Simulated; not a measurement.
# CaVO3, PBE0: a self-consistent calculation at fixed positions

Program: an electronic-structure code (development build), plane waves with its own PAW datasets. The cell is a known structure type with other elements put in, at an estimated volume. It was generated, and needn't be a real material.

## Input

Lengths are in Å, energies in eV and positions fractional. Keys for the starting density, mixing and convergence are left out.

```yaml
crystal:
  lattice:
    - [3.889398, 0.0, 0.0]
    - [0.0, 3.889398, 0.0]
    - [0.0, 0.0, 3.889398]
  atoms:
    - { symbol: Ca, position: [0.0, 0.0, 0.0], spin: 0.0 }
    - { symbol: V, position: [0.5, 0.5, 0.5], spin: 2.0 }
    - { symbol: O, position: [0.5, 0.5, 0.0], spin: 0.0 }
    - { symbol: O, position: [0.0, 0.5, 0.5], spin: 0.0 }
    - { symbol: O, position: [0.5, 0.0, 0.5], spin: 0.0 }
kpoints:
  mp_grid: { grid: [5, 5, 5], shift: [0, 0, 0] }
magnetization:
  spin_polarized: true
scf:
  occupations: { method: fermi_dirac, width: 0.0177 }
hamiltonian:
  pseudopotentials: { kind: paw }
  xc: pbe0
basis:
  ecutwfc: 420
```

## Result

- Free energy: -6437.1842 eV per cell, -1287.4368 eV per atom (its zero depends on the PAW datasets)
- Energy extrapolated to zero smearing: -6437.1842 eV per cell
- Valence electrons: 41
- k-points at the start of the run: 10
- Spin: collinear
- Total spin moment of the cell: about 1.0 μB

Electrons near each atom are the smooth valence density's integral over a sphere (radii in Å: Ca 1.40, V 1.40, O 0.95). The spheres may overlap, only waves up to 11 Å⁻¹ are summed, and the values aren't ionic charges. The spin moments are the program's own, from other spheres that don't overlap.

| Atom | Electrons | Spin moment, μB |
|---|---|---|
| Ca 1 | 8.28 | 0.00 |
| V 2 | 13.13 | 0.81 |
| O 3 | 5.75 | 0.00 |
| O 4 | 5.75 | 0.00 |
| O 5 | 5.75 | 0.00 |

Long-wave Fourier components of the smooth valence density, as its integral over the cell times exp(-iG·r), in electrons:

| h k l | d, Å | Re | Im |
|---|---|---|---|
| 0 0 1 | 3.889 | -7.92 | 0.00 |
| 0 1 0 | 3.889 | -7.92 | 0.00 |
| 1 0 0 | 3.889 | -7.92 | 0.00 |
| 0 1 1 | 2.750 | 8.52 | 0.00 |
| 0 1 -1 | 2.750 | 8.41 | 0.00 |
| 1 0 1 | 2.750 | 8.41 | 0.00 |
| 1 0 -1 | 2.750 | 8.52 | 0.00 |
| 1 1 0 | 2.750 | 8.52 | 0.00 |
| 1 -1 0 | 2.750 | 8.41 | 0.00 |
| 1 1 1 | 2.245 | 8.37 | 0.00 |
| 1 1 -1 | 2.245 | 8.37 | 0.00 |
| 1 -1 1 | 2.245 | 8.47 | 0.00 |
| 1 -1 -1 | 2.245 | 8.37 | 0.00 |
| 0 0 2 | 1.945 | 17.6 | 0.00 |

This state isn't known to be the ground state. A hybrid can settle in a wrong state on a partly filled d or f shell, so these values are doubtful.
